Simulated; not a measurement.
# VO, r2SCAN: a self-consistent calculation at fixed positions

Program: an electronic-structure code (development build), plane waves with its own PAW datasets. The cell is a known structure type with other elements put in, at an estimated volume. It was generated, and needn't be a real material.

## Input

Lengths are in Å, energies in eV and positions fractional. Keys for the starting density, mixing and convergence are left out.

```yaml
crystal:
  lattice:
    - [0.0, 2.20188032, 2.20188032]
    - [2.20188032, 0.0, 2.20188032]
    - [2.20188032, 2.20188032, 0.0]
  atoms:
    - { symbol: V, position: [0.0, 0.0, 0.0], spin: 3.0 }
    - { symbol: O, position: [0.5, 0.5, 0.5] }
kpoints:
  mp_grid: { grid: [7, 7, 7], shift: [0.0, 0.0, 0.0] }
magnetization:
  spin_polarized: true
scf:
  occupations: { method: fermi_dirac, width: 0.0126 }
hamiltonian:
  pseudopotentials: { kind: paw }
  xc: r2scan
basis:
  ecutwfc: 500
```

## Result

- Free energy: -3487.0425 eV per cell, -1743.5213 eV per atom (its zero depends on the PAW datasets)
- Energy extrapolated to zero smearing: -3487.0422 eV per cell
- Valence electrons: 19
- k-points at the start of the run: 20
- Spin: collinear
- Total spin moment of the cell: about 3.0 μB

Electrons near each atom are the smooth valence density's integral over a sphere (radii in Å: V 1.40, O 0.95). The spheres may overlap, only waves up to 11 Å⁻¹ are summed, and the values aren't ionic charges. The spin moments are the program's own, from other spheres that don't overlap.

| Atom | Electrons | Spin moment, μB |
|---|---|---|
| V 1 | 12.21 | 2.30 |
| O 2 | 5.75 | 0.10 |

Long-wave Fourier components of the smooth valence density, as its integral over the cell times exp(-iG·r), in electrons:

| h k l | d, Å | Re | Im |
|---|---|---|---|
| 0 0 1 | 2.542 | 3.45 | 0.00 |
| 0 1 0 | 2.542 | 3.45 | 0.00 |
| 1 0 0 | 2.542 | 3.45 | 0.00 |
| 1 1 1 | 2.542 | 3.45 | 0.00 |
| 0 1 1 | 2.202 | 9.93 | 0.00 |
| 1 0 1 | 2.202 | 9.93 | 0.00 |
| 1 1 0 | 2.202 | 9.93 | 0.00 |
| 0 1 -1 | 1.557 | 6.04 | 0.00 |
| 1 0 -1 | 1.557 | 6.04 | 0.00 |
| 1 1 2 | 1.557 | 6.04 | 0.00 |
| 1 2 1 | 1.557 | 6.04 | 0.00 |
| 1 -1 0 | 1.557 | 6.04 | 0.00 |
| 2 1 1 | 1.557 | 6.04 | 0.00 |
| 0 1 2 | 1.328 | 1.63 | 0.00 |

This state isn't known to be the ground state.
